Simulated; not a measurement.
# H4Se2, r2SCAN: a self-consistent calculation at fixed positions

Program: an electronic-structure code (development build), plane waves with its own PAW datasets. The cell is a slab in vacuum. It was generated, and needn't be a real material.

## Input

Lengths are in Å, energies in eV and positions fractional. Keys for the starting density, mixing and convergence are left out.

```yaml
crystal:
  lattice:
    - [4.068614, 0.0, 0.0]
    - [2.26145, 3.533879, 0.0]
    - [0.0, 0.0, 18.05334]
  atoms:
    - { symbol: H, position: [0.392771, 0.556603, 0.137329] }
    - { symbol: H, position: [0.449063, 0.034934, 0.323428] }
    - { symbol: H, position: [0.810208, 0.868356, 0.047487] }
    - { symbol: H, position: [0.007237, 0.291719, 0.241655] }
    - { symbol: Se, position: [0.08953, 0.214607, 0.093529] }
    - { symbol: Se, position: [0.267419, 0.571673, 0.282934] }
kpoints:
  mp_grid: { grid: [5, 5, 1], shift: [0.0, 0.5, 0.0] }
magnetization:
  spin_polarized: false
scf:
  occupations: { method: fermi_dirac }
  lower_state_search: "off"
hamiltonian:
  pseudopotentials: { kind: paw }
  xc: r2scan
basis:
  ecutwfc: 500
```

## Result

- Free energy: -11012.4426 eV per cell, -1835.4071 eV per atom (its zero depends on the PAW datasets)
- Energy extrapolated to zero smearing: -11012.4262 eV per cell
- Valence electrons: 36
- k-points at the start of the run: 13
- Spin: not polarised

Electrons near each atom are the smooth valence density's integral over a sphere (radii in Å: H 0.66, Se 1.40). The spheres may overlap, only waves up to 11 Å⁻¹ are summed, and the values aren't ionic charges.

| Atom | Electrons |
|---|---|
| H 1 | 0.40 |
| H 2 | 0.44 |
| H 3 | 0.41 |
| H 4 | 0.42 |
| Se 5 | 14.52 |
| Se 6 | 14.60 |

Long-wave Fourier components of the smooth valence density, as the integral over the cell of the density times exp(-iG·r), in electrons:

| h k l | d, Å | Re | Im |
|---|---|---|---|
| 0 0 1 | 18.053 | 11.1 | -27.1 |
| 0 0 2 | 9.027 | -8.90 | -8.71 |
| 0 0 3 | 6.018 | 6.07 | -2.52 |
| 0 0 4 | 4.513 | -0.27 | -20.1 |
| 1 1 0 | 3.622 | 1.85 | -0.95 |
| 0 0 5 | 3.611 | -22.5 | -8.75 |
| 1 1 1 | 3.552 | -0.78 | -14.3 |
| 1 1 -1 | 3.552 | -7.57 | -7.22 |
| 0 1 0 | 3.534 | -7.85 | -6.54 |
| 0 1 1 | 3.468 | 2.24 | -1.05 |
| 0 1 -1 | 3.468 | 5.90 | -18.9 |
| 1 0 0 | 3.427 | 8.36 | -17.8 |
| 1 0 1 | 3.367 | -6.37 | -6.35 |
| 1 0 -1 | 3.367 | 23.5 | 1.58 |

This state isn't known to be the ground state.
